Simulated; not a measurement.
# Cd2Rh4Li8, r2SCAN +U: a self-consistent calculation at fixed positions

Program: an electronic-structure code (development build), plane waves with its own PAW datasets. The cell is a known structure type with other elements put in, at an estimated volume. It was generated, and needn't be a real material.

## Input

Lengths are in Å, energies in eV and positions fractional. Keys for the starting density, mixing and convergence are left out.

```yaml
crystal:
  lattice:
    - [0.0, 4.672636, 4.672636]
    - [4.672636, 0.0, 4.672636]
    - [4.672636, 4.672636, 0.0]
  atoms:
    - { symbol: Cd, position: [0.0, 0.0, 0.0] }
    - { symbol: Cd, position: [0.25, 0.25, 0.25] }
    - { symbol: Rh, position: [0.625, 0.625, 0.625] }
    - { symbol: Rh, position: [0.125, 0.625, 0.625] }
    - { symbol: Rh, position: [0.625, 0.625, 0.125] }
    - { symbol: Rh, position: [0.625, 0.125, 0.625] }
    - { symbol: Li, position: [0.3912, 0.3912, 0.3912] }
    - { symbol: Li, position: [0.4236, 0.8588, 0.8588] }
    - { symbol: Li, position: [0.3912, 0.3912, 0.8264] }
    - { symbol: Li, position: [0.8588, 0.4236, 0.8588] }
    - { symbol: Li, position: [0.8264, 0.3912, 0.3912] }
    - { symbol: Li, position: [0.8588, 0.8588, 0.8588] }
    - { symbol: Li, position: [0.3912, 0.8264, 0.3912] }
    - { symbol: Li, position: [0.8588, 0.8588, 0.4236] }
kpoints:
  mp_grid: { grid: [4, 4, 4], shift: [0.0, 0.0, 0.0] }
magnetization:
  spin_polarized: false
scf:
  occupations: { method: cold, width: 0.0255 }
  lower_state_search: "off"
hamiltonian:
  pseudopotentials: { kind: paw }
  xc: r2scan
  hubbard:
    projectors: all-electron-ortho-atomic
    sites: [{ species: Rh, l: d, u_eff: 1.64 }]
basis:
  ecutwfc: 500
```

## Result

- Free energy: -43826.0303 eV per cell, -3130.4307 eV per atom (its zero depends on the PAW datasets)
- Energy extrapolated to zero smearing: -43826.0300 eV per cell
- Valence electrons: 132
- k-points at the start of the run: 8
- Spin: not polarised

Electrons near each atom are the smooth valence density's integral over a sphere (radii in Å: Cd 1.40, Rh 1.40, Li 1.40). The spheres may overlap, only waves up to 11 Å⁻¹ are summed, and the values aren't ionic charges.

| Atom | Electrons |
|---|---|
| Cd 1 | 18.78 |
| Cd 2 | 18.78 |
| Rh 3 | 16.40 |
| Rh 4 | 16.40 |
| Rh 5 | 16.40 |
| Rh 6 | 16.40 |
| Li 7 | 3.91 |
| Li 8 | 3.91 |
| Li 9 | 3.91 |
| Li 10 | 3.91 |
| Li 11 | 3.91 |
| Li 12 | 3.91 |
| Li 13 | 3.91 |
| Li 14 | 3.91 |

Eigenvalues of the Hubbard occupation matrices (for one spin):

- Rh 3 4d: 0.87 0.87 0.90 0.98 0.98
- Rh 4 4d: 0.87 0.87 0.90 0.98 0.98
- Rh 5 4d: 0.87 0.87 0.90 0.98 0.98
- Rh 6 4d: 0.87 0.87 0.90 0.98 0.98

Long-wave Fourier components of the smooth valence density, as its integral over the cell times exp(-iG·r), in electrons:

| h k l | d, Å | Re | Im |
|---|---|---|---|
| 0 0 1 | 5.396 | -5.64 | 5.64 |
| 0 1 0 | 5.396 | -5.64 | 5.64 |
| 1 0 0 | 5.396 | -5.64 | 5.64 |
| 1 1 1 | 5.396 | -5.64 | -5.64 |
| 0 1 -1 | 3.304 | 29.2 | 0.00 |
| 1 0 -1 | 3.304 | 29.2 | 0.00 |
| 1 1 2 | 3.304 | 29.2 | 0.00 |
| 1 2 1 | 3.304 | 29.2 | 0.00 |
| 1 -1 0 | 3.304 | 29.2 | 0.00 |
| 2 1 1 | 3.304 | 29.2 | 0.00 |
| 1 1 -1 | 2.818 | 26.8 | -26.8 |
| 1 2 0 | 2.818 | 26.8 | 26.8 |
| 1 2 2 | 2.818 | 26.8 | -26.8 |
| 2 1 0 | 2.818 | 26.8 | 26.8 |

This state isn't known to be the ground state.
